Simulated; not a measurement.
# La2Fe2As2O2, B3LYP: a self-consistent calculation at fixed positions

Program: an electronic-structure code (development build), plane waves with its own PAW datasets. The cell matches entry 4107570 of the Crystallography Open Database, at 1.033 times its volume per atom.

## Input

Lengths are in Å, energies in eV and positions fractional. Keys for the starting density, mixing and convergence are left out.

```yaml
crystal:
  lattice:
    - [4.079187, 0.0, 0.0]
    - [0.0, 4.079187, 0.0]
    - [0.0, 0.0, 8.835899]
  atoms:
    - { symbol: La, position: [0.25, 0.25, 0.14154] }
    - { symbol: La, position: [0.75, 0.75, 0.85846] }
    - { symbol: Fe, position: [0.75, 0.25, 0.5] }
    - { symbol: Fe, position: [0.25, 0.75, 0.5] }
    - { symbol: As, position: [0.25, 0.25, 0.6512] }
    - { symbol: As, position: [0.75, 0.75, 0.3488] }
    - { symbol: O, position: [0.75, 0.25, 0.0] }
    - { symbol: O, position: [0.25, 0.75, 0.0] }
kpoints:
  mp_grid: { grid: [3, 3, 1], shift: [0, 0, 0] }
magnetization:
  spin_polarized: false
scf:
  occupations: { method: fermi_dirac, width: 0.0115 }
hamiltonian:
  pseudopotentials: { kind: paw }
  xc: b3lyp
basis:
  ecutwfc: 420
```

## Result

The hybrid ran on the mesh above. Its free energy and density were then corrected to a 5×5×2 mesh, by adding the change that a BLYP run showed between the two meshes.

- Free energy: -32380.7410 eV per cell, -4047.5926 eV per atom (its zero depends on the PAW datasets)
- Valence electrons: 96
- k-points at the start of the run: 3
- Spin: not polarised

Electrons near each atom are the smooth valence density's integral over a sphere (radii in Å: La 1.40, Fe 1.40, As 1.40, O 0.95). The spheres may overlap, only waves up to 11 Å⁻¹ are summed, and the values aren't ionic charges.

| Atom | Electrons |
|---|---|
| La 1 | 8.20 |
| La 2 | 8.20 |
| Fe 3 | 15.76 |
| Fe 4 | 15.76 |
| As 5 | 14.27 |
| As 6 | 14.27 |
| O 7 | 5.76 |
| O 8 | 5.76 |

Long-wave Fourier components of the smooth valence density, as its integral over the cell times exp(-iG·r), in electrons:

| h k l | d, Å | Re | Im |
|---|---|---|---|
| 0 0 1 | 8.836 | -23.5 | 0.00 |
| 0 0 2 | 4.418 | 27.4 | 0.00 |
| 0 1 1 | 3.704 | 10.1 | 0.00 |
| 0 1 -1 | 3.704 | -10.1 | 0.00 |
| 1 0 1 | 3.704 | 10.1 | 0.00 |
| 1 0 -1 | 3.704 | -10.1 | 0.00 |
| 0 1 2 | 2.997 | -26.9 | 0.00 |
| 0 1 -2 | 2.997 | 26.9 | 0.00 |
| 1 0 2 | 2.997 | -26.9 | 0.00 |
| 1 0 -2 | 2.997 | 26.9 | 0.00 |
| 0 0 3 | 2.945 | -1.36 | 0.00 |
| 1 1 0 | 2.884 | 4.27 | 0.00 |
| 1 -1 0 | 2.884 | -4.27 | 0.00 |
| 1 1 1 | 2.742 | -6.43 | 0.00 |

This state isn't known to be the ground state.
